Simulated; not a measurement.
# K3Au3Sb2, PBE: a self-consistent calculation at fixed positions

Program: an electronic-structure code (development build), plane waves with its own PAW datasets. The cell matches entry 1510504 of the Crystallography Open Database, at 0.972 times its volume per atom.

## Input

Lengths are in Å, energies in eV and positions fractional. Keys for the starting density, mixing and convergence are left out.

```yaml
crystal:
  lattice:
    - [6.138769, 0.0, 0.0]
    - [-3.069384, 5.316334, 0.0]
    - [-3.069384, 1.772111, 7.104778]
  atoms:
    - { symbol: K, position: [0.5, 0.5, 0.5] }
    - { symbol: Au, position: [0.5, 1.0, 0.0] }
    - { symbol: Au, position: [0.0, 0.5, 0.0] }
    - { symbol: Au, position: [0.5, 0.5, 0.0] }
    - { symbol: Sb, position: [0.2423, 0.7577, 0.7269] }
    - { symbol: Sb, position: [0.7577, 0.2423, 0.2731] }
    - { symbol: K, position: [0.0807, 0.9193, 0.2421] }
    - { symbol: K, position: [0.9193, 0.0807, 0.7579] }
kpoints:
  mp_grid: { grid: [4, 4, 3], shift: [0.0, 0.0, 0.0] }
magnetization:
  spin_polarized: false
scf:
  occupations: { method: fermi_dirac }
  lower_state_search: "off"
hamiltonian:
  pseudopotentials: { kind: paw }
  xc: pbe
basis:
  ecutwfc: 420
```

## Result

- Free energy: -57033.8283 eV per cell, -7129.2285 eV per atom (its zero depends on the PAW datasets)
- Energy extrapolated to zero smearing: -57033.8270 eV per cell
- Valence electrons: 114
- k-points at the start of the run: 17
- Spin: not polarised

Electrons near each atom are the smooth valence density's integral over a sphere (radii in Å: K 1.40, Au 1.40, Sb 1.40). The spheres may overlap, only waves up to 11 Å⁻¹ are summed, and the values aren't ionic charges.

| Atom | Electrons |
|---|---|
| K 1 | 7.80 |
| Au 2 | 17.90 |
| Au 3 | 17.90 |
| Au 4 | 17.90 |
| Sb 5 | 13.30 |
| Sb 6 | 13.30 |
| K 7 | 7.86 |
| K 8 | 7.86 |

Long-wave Fourier components of the smooth valence density, as its integral over the cell times exp(-iG·r), in electrons:

| h k l | d, Å | Re | Im |
|---|---|---|---|
| 0 0 1 | 7.105 | 41.1 | 0.00 |
| 0 1 0 | 5.158 | -9.50 | 0.00 |
| 1 0 0 | 5.158 | -9.50 | 0.00 |
| 1 -1 -1 | 5.158 | -9.50 | 0.00 |
| 1 -1 0 | 4.757 | -25.3 | 0.00 |
| 0 1 1 | 4.757 | -25.3 | 0.00 |
| 1 0 -1 | 4.757 | -25.3 | 0.00 |
| 0 1 -1 | 3.764 | 7.41 | 0.00 |
| 1 0 1 | 3.764 | 7.41 | 0.00 |
| 1 -1 -2 | 3.764 | 7.41 | 0.00 |
| 0 0 2 | 3.552 | 14.8 | 0.00 |
| 0 1 2 | 3.326 | -22.4 | 0.00 |
| 1 0 -2 | 3.326 | -22.4 | 0.00 |
| 1 -1 1 | 3.326 | -22.4 | 0.00 |

This state isn't known to be the ground state.
